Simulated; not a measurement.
# Ga2O6La2, r2SCAN: a self-consistent calculation at fixed positions

Program: an electronic-structure code (development build), plane waves with its own PAW datasets. The cell matches entry 1521187 of the Crystallography Open Database, at 1.045 times its volume per atom.

## Input

Lengths are in Å, energies in eV and positions fractional. Keys for the starting density, mixing and convergence are left out.

```yaml
crystal:
  lattice:
    - [2.812013, 1.623519, 4.543135]
    - [-2.812013, 1.623519, 4.543135]
    - [0.0, -3.247028, 4.543135]
  atoms:
    - { symbol: Ga, position: [0.0, 0.0, 0.0] }
    - { symbol: Ga, position: [0.5, 0.5, 0.5] }
    - { symbol: O, position: [0.8048, 0.6952, 0.25] }
    - { symbol: O, position: [0.25, 0.8048, 0.6952] }
    - { symbol: O, position: [0.6952, 0.25, 0.8048] }
    - { symbol: O, position: [0.1952, 0.3048, 0.75] }
    - { symbol: O, position: [0.75, 0.1952, 0.3048] }
    - { symbol: O, position: [0.3048, 0.75, 0.1952] }
    - { symbol: La, position: [0.25, 0.25, 0.25] }
    - { symbol: La, position: [0.75, 0.75, 0.75] }
kpoints:
  mp_grid: { grid: [4, 4, 4], shift: [0.5, 0.5, 0.5] }
magnetization:
  spin_polarized: false
scf:
  occupations: { method: fermi_dirac }
  lower_state_search: "off"
hamiltonian:
  pseudopotentials: { kind: paw }
  xc: r2scan
basis:
  ecutwfc: 500
```

## Result

- Free energy: -23535.2006 eV per cell, -2353.5201 eV per atom (its zero depends on the PAW datasets)
- Energy extrapolated to zero smearing: -23535.2006 eV per cell
- Valence electrons: 84
- k-points at the start of the run: 10
- Spin: not polarised

Electrons near each atom are the smooth valence density's integral over a sphere (radii in Å: Ga 1.40, O 0.95, La 1.40). The spheres may overlap, only waves up to 11 Å⁻¹ are summed, and the values aren't ionic charges.

| Atom | Electrons |
|---|---|
| Ga 1 | 12.72 |
| Ga 2 | 12.72 |
| O 3 | 5.74 |
| O 4 | 5.74 |
| O 5 | 5.74 |
| O 6 | 5.74 |
| O 7 | 5.74 |
| O 8 | 5.74 |
| La 9 | 8.08 |
| La 10 | 8.08 |

Long-wave Fourier components of the smooth valence density, as its integral over the cell times exp(-iG·r), in electrons:

| h k l | d, Å | Re | Im |
|---|---|---|---|
| 0 1 1 | 3.962 | 17.9 | 0.00 |
| 1 0 1 | 3.962 | 17.9 | 0.00 |
| 1 1 0 | 3.962 | 17.9 | 0.00 |
| 0 1 -1 | 2.812 | 14.7 | 0.00 |
| 1 0 -1 | 2.812 | 14.7 | 0.00 |
| 1 -1 0 | 2.812 | 14.7 | 0.00 |
| 1 2 1 | 2.792 | 16.6 | 0.00 |
| 2 1 1 | 2.792 | 16.6 | 0.00 |
| 1 1 2 | 2.792 | 16.6 | 0.00 |
| 0 1 2 | 2.391 | 9.98 | 0.00 |
| 0 2 1 | 2.391 | -9.98 | 0.00 |
| 1 0 2 | 2.391 | -9.98 | 0.00 |
| 1 2 0 | 2.391 | 9.98 | 0.00 |
| 2 0 1 | 2.391 | 9.98 | 0.00 |

This state isn't known to be the ground state.
